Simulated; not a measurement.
# Y4Cu2S8, r2SCAN: a self-consistent calculation at fixed positions

Program: an electronic-structure code (development build), plane waves with its own PAW datasets. The cell is disordered. It was generated, and needn't be a real material.

## Input

Lengths are in Å, energies in eV and positions fractional. Keys for the starting density, mixing and convergence are left out.

```yaml
crystal:
  lattice:
    - [7.44311, 0.493893, -0.669848]
    - [-0.282518, 5.58669, 0.369829]
    - [0.035367, -0.973382, 8.036931]
  atoms:
    - { symbol: "Y", position: [0.835953, 0.253514, 0.223719] }
    - { symbol: "Y", position: [0.973177, 0.984986, 0.878959] }
    - { symbol: "Y", position: [0.014056, 0.719675, 0.496474] }
    - { symbol: "Y", position: [0.698943, 0.312493, 0.619099] }
    - { symbol: Cu, position: [0.455942, 0.684834, 0.812675] }
    - { symbol: Cu, position: [0.617272, 0.710651, 0.333917] }
    - { symbol: S, position: [0.491649, 0.271224, 0.965471] }
    - { symbol: S, position: [0.366929, 0.510341, 0.502327] }
    - { symbol: S, position: [0.274231, 0.179094, 0.727605] }
    - { symbol: S, position: [0.224886, 0.923177, 0.177138] }
    - { symbol: S, position: [0.426412, 0.926881, 0.539619] }
    - { symbol: S, position: [0.212459, 0.490448, 0.220158] }
    - { symbol: S, position: [0.180821, 0.175249, 0.427059] }
    - { symbol: S, position: [0.728754, 0.689163, 0.040743] }
kpoints:
  mp_grid: { grid: [3, 3, 3], shift: [0.0, 0.5, 0.5] }
magnetization:
  spin_polarized: false
scf:
  occupations: { method: fermi_dirac }
  lower_state_search: "off"
hamiltonian:
  pseudopotentials: { kind: paw }
  xc: r2scan
basis:
  ecutwfc: 500
```

## Result

- Free energy: -35947.5990 eV per cell, -2567.6856 eV per atom (its zero depends on the PAW datasets)
- Energy extrapolated to zero smearing: -35947.4532 eV per cell
- Valence electrons: 130
- k-points at the start of the run: 14
- Spin: not polarised

Electrons near each atom are the smooth valence density's integral over a sphere (radii in Å: Y 1.40, Cu 1.40, S 1.32). The spheres may overlap, only waves up to 11 Å⁻¹ are summed, and the values aren't ionic charges.

| Atom | Electrons |
|---|---|
| Y 1 | 8.73 |
| Y 2 | 8.74 |
| Y 3 | 8.72 |
| Y 4 | 8.72 |
| Cu 5 | 18.09 |
| Cu 6 | 18.23 |
| S 7 | 5.11 |
| S 8 | 5.39 |
| S 9 | 5.26 |
| S 10 | 5.16 |
| S 11 | 5.35 |
| S 12 | 5.17 |
| S 13 | 5.42 |
| S 14 | 5.21 |

Long-wave Fourier components of the smooth valence density, as its integral over the cell times exp(-iG·r), in electrons:

| h k l | d, Å | Re | Im |
|---|---|---|---|
| 0 0 1 | 8.049 | -12.4 | -1.45 |
| 1 0 0 | 7.457 | -21.0 | 3.45 |
| 1 0 -1 | 5.740 | -9.96 | 11.0 |
| 0 1 0 | 5.598 | -7.13 | 21.4 |
| 1 0 1 | 5.236 | 12.0 | -9.48 |
| 0 1 -1 | 4.716 | 3.93 | -6.76 |
| 1 1 0 | 4.487 | 14.4 | -24.9 |
| 0 1 1 | 4.484 | 7.57 | 0.73 |
| 1 -1 0 | 4.467 | 18.2 | 13.7 |
| 1 1 -1 | 4.095 | 14.5 | -15.5 |
| 0 0 2 | 4.025 | -11.2 | 18.9 |
| 1 -1 -1 | 3.926 | 3.09 | 5.36 |
| 1 -1 1 | 3.886 | 6.03 | 3.14 |
| 1 1 1 | 3.765 | 3.83 | 17.3 |

This state isn't known to be the ground state.
